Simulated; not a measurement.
# CNRb, r2SCAN: a self-consistent calculation at fixed positions

Program: an electronic-structure code (development build), plane waves with its own PAW datasets. The cell is a known structure type with other elements put in, at an estimated volume. It was generated, and needn't be a real material.

## Input

Lengths are in Å, energies in eV and positions fractional. Keys for the starting density, mixing and convergence are left out.

```yaml
crystal:
  lattice:
    - [2.879144, 2.711831, 0.0]
    - [2.879144, -2.711831, 0.0]
    - [-0.300341, 0.0, -3.885541]
  atoms:
    - { symbol: C, position: [0.426, 0.426, 0.635] }
    - { symbol: "N", position: [0.583, 0.583, 0.456] }
    - { symbol: Rb, position: [0.0, 0.0, 0.0] }
kpoints:
  mp_grid: { grid: [5, 5, 5], shift: [0.5, 0.5, 0.5] }
magnetization:
  spin_polarized: false
scf:
  occupations: { method: fermi_dirac }
  lower_state_search: "off"
hamiltonian:
  pseudopotentials: { kind: paw }
  xc: r2scan
basis:
  ecutwfc: 500
```

## Result

- Free energy: -3915.4505 eV per cell, -1305.1502 eV per atom (its zero depends on the PAW datasets)
- Energy extrapolated to zero smearing: -3915.4505 eV per cell
- Valence electrons: 18
- k-points at the start of the run: 39
- Spin: not polarised

Electrons near each atom are the smooth valence density's integral over a sphere (radii in Å: C 1.06, N 1.02, Rb 1.40). The spheres may overlap, only waves up to 11 Å⁻¹ are summed, and the values aren't ionic charges.

| Atom | Electrons |
|---|---|
| C 1 | 4.49 |
| N 2 | 5.27 |
| Rb 3 | 7.48 |

Long-wave Fourier components of the smooth valence density, as its integral over the cell times exp(-iG·r), in electrons:

| h k l | d, Å | Re | Im |
|---|---|---|---|
| 0 1 0 | 3.943 | -0.58 | 0.67 |
| 1 0 0 | 3.943 | -0.58 | 0.67 |
| 0 0 1 | 3.885 | -0.27 | 1.10 |
| 1 1 0 | 2.871 | 6.73 | -1.03 |
| 0 1 -1 | 2.844 | 6.53 | -0.26 |
| 1 0 -1 | 2.844 | 6.53 | -0.26 |
| 1 -1 0 | 2.712 | 8.82 | 0.00 |
| 0 1 1 | 2.697 | 8.51 | -1.53 |
| 1 0 1 | 2.697 | 8.51 | -1.53 |
| 1 1 -1 | 2.399 | 2.69 | 1.06 |
| 1 1 1 | 2.228 | -0.75 | 1.55 |
| 1 -1 1 | 2.224 | -0.80 | 0.47 |
| 1 -1 -1 | 2.224 | -0.80 | -0.47 |
| 0 2 0 | 1.971 | 3.38 | -0.78 |

This state isn't known to be the ground state.
